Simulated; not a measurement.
# HoRh2Ga2, r2SCAN: a self-consistent calculation at fixed positions

Program: an electronic-structure code (development build), plane waves with its own PAW datasets. The cell is a known structure type with other elements put in, at an estimated volume. It was generated, and needn't be a real material.

## Input

Lengths are in Å, energies in eV and positions fractional. Keys for the starting density, mixing and convergence are left out.

```yaml
crystal:
  lattice:
    - [0.0, 4.055336, 0.0]
    - [4.055336, 0.0, 0.0]
    - [2.027668, 2.027668, -4.984012]
  atoms:
    - { symbol: Ho, position: [0.0, 0.0, 0.0] }
    - { symbol: Rh, position: [0.75, 0.25, 0.5] }
    - { symbol: Rh, position: [0.25, 0.75, 0.5] }
    - { symbol: Ga, position: [0.375, 0.375, 0.25] }
    - { symbol: Ga, position: [0.625, 0.625, 0.75] }
kpoints:
  mp_grid: { grid: [5, 5, 4], shift: [0.5, 0.5, 0.0] }
magnetization:
  spin_polarized: false
scf:
  occupations: { method: fermi_dirac }
  lower_state_search: standard
hamiltonian:
  pseudopotentials: { kind: paw }
  xc: r2scan
basis:
  ecutwfc: 500
```

## Result

- Free energy: -31743.0059 eV per cell, -6348.6012 eV per atom (its zero depends on the PAW datasets)
- Energy extrapolated to zero smearing: -31742.7979 eV per cell
- Valence electrons: 81
- k-points at the start of the run: 51 (the crystal's symmetry wasn't imposed)
- Spin: not polarised

Electrons near each atom are the smooth valence density's integral over a sphere (radii in Å: Ho 1.40, Rh 1.40, Ga 1.40). The spheres may overlap, only waves up to 11 Å⁻¹ are summed, and the values aren't ionic charges.

| Atom | Electrons |
|---|---|
| Ho 1 | 18.90 |
| Rh 2 | 16.59 |
| Rh 3 | 16.59 |
| Ga 4 | 12.78 |
| Ga 5 | 12.78 |

Long-wave Fourier components of the smooth valence density, as its integral over the cell times exp(-iG·r), in electrons:

| h k l | d, Å | Re | Im |
|---|---|---|---|
| 0 0 1 | 4.984 | -11.2 | 0.00 |
| 0 1 0 | 3.756 | 1.08 | 0.00 |
| 0 1 1 | 3.756 | 1.08 | 0.00 |
| 1 0 0 | 3.756 | 1.08 | 0.00 |
| 1 0 1 | 3.756 | 1.08 | 0.00 |
| 1 1 1 | 2.868 | 10.2 | 0.00 |
| 1 -1 0 | 2.868 | 10.2 | 0.00 |
| 0 1 2 | 2.570 | 23.8 | 0.00 |
| 0 1 -1 | 2.570 | 23.8 | 0.00 |
| 1 0 2 | 2.570 | 23.8 | 0.00 |
| 1 0 -1 | 2.570 | 23.8 | 0.00 |
| 0 0 2 | 2.492 | 13.2 | 0.00 |
| 1 1 0 | 2.486 | 29.6 | 0.00 |
| 1 1 2 | 2.486 | 29.6 | 0.00 |

This state isn't known to be the ground state.
